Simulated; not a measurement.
# As2Se2O8, PBE with spin-orbit coupling: a self-consistent calculation at fixed positions

Program: an electronic-structure code (development build), plane waves with its own PAW datasets. The cell is a known structure type with other elements put in, at an estimated volume. It was generated, and needn't be a real material.

## Input

Lengths are in Å, energies in eV and positions fractional. Keys for the starting density, mixing and convergence are left out.

```yaml
crystal:
  lattice:
    - [2.699858, 4.109035, 0.0]
    - [2.699858, -4.109035, 0.0]
    - [0.0, 0.0, -6.777578]
  atoms:
    - { symbol: As, position: [0.0, 0.0, 0.0] }
    - { symbol: As, position: [0.0, 0.0, 0.5] }
    - { symbol: Se, position: [0.35078, 0.64922, 0.75] }
    - { symbol: Se, position: [0.64922, 0.35078, 0.25] }
    - { symbol: O, position: [0.24939, 0.75061, 0.93643] }
    - { symbol: O, position: [0.75061, 0.24939, 0.43643] }
    - { symbol: O, position: [0.75061, 0.24939, 0.06357] }
    - { symbol: O, position: [0.24939, 0.75061, 0.56357] }
    - { symbol: O, position: [0.69505, 0.77137, 0.75] }
    - { symbol: O, position: [0.30495, 0.22863, 0.25] }
    - { symbol: O, position: [0.77137, 0.69505, 0.25] }
    - { symbol: O, position: [0.22863, 0.30495, 0.75] }
kpoints:
  mp_grid: { grid: [4, 4, 3], shift: [0.5, 0.5, 0.0] }
magnetization:
  noncollinear: true
  spin_orbit: true
scf:
  occupations: { method: gaussian, width: 0.1925 }
hamiltonian:
  pseudopotentials: { kind: paw_fr }
  xc: pbe
basis:
  ecutwfc: 420
```

## Result

- Free energy: -25169.5180 eV per cell, -2097.4598 eV per atom (its zero depends on the PAW datasets)
- Energy extrapolated to zero smearing: -25169.4907 eV per cell
- Valence electrons: 110
- k-points at the start of the run: 12
- Spin: spinor wavefunctions, with every site's spin moment under 0.01 μB

Electrons near each atom are the smooth valence density's integral over a sphere (radii in Å: As 1.40, Se 1.40, O 0.95). The spheres may overlap, only waves up to 11 Å⁻¹ are summed, and the values aren't ionic charges.

| Atom | Electrons |
|---|---|
| As 1 | 13.84 |
| As 2 | 13.84 |
| Se 3 | 20.40 |
| Se 4 | 20.40 |
| O 5 | 6.04 |
| O 6 | 6.04 |
| O 7 | 6.04 |
| O 8 | 6.04 |
| O 9 | 5.96 |
| O 10 | 5.96 |
| O 11 | 5.96 |
| O 12 | 5.96 |

Long-wave Fourier components of the smooth valence density, as its integral over the cell times exp(-iG·r), in electrons:

| h k l | d, Å | Re | Im |
|---|---|---|---|
| 0 1 0 | 4.513 | 6.82 | 0.00 |
| 1 0 0 | 4.513 | 6.82 | 0.00 |
| 1 -1 0 | 4.109 | 13.5 | 0.00 |
| 0 1 1 | 3.756 | -27.4 | 0.00 |
| 0 1 -1 | 3.756 | 27.4 | 0.00 |
| 1 0 1 | 3.756 | 27.4 | 0.00 |
| 1 0 -1 | 3.756 | -27.4 | 0.00 |
| 1 -1 1 | 3.514 | -30.7 | 0.00 |
| 1 -1 -1 | 3.514 | 30.7 | 0.00 |
| 0 0 2 | 3.389 | -6.88 | 0.00 |
| 0 1 2 | 2.710 | 32.0 | 0.00 |
| 0 1 -2 | 2.710 | 32.0 | 0.00 |
| 1 0 2 | 2.710 | 32.0 | 0.00 |
| 1 0 -2 | 2.710 | 32.0 | 0.00 |

This state isn't known to be the ground state.
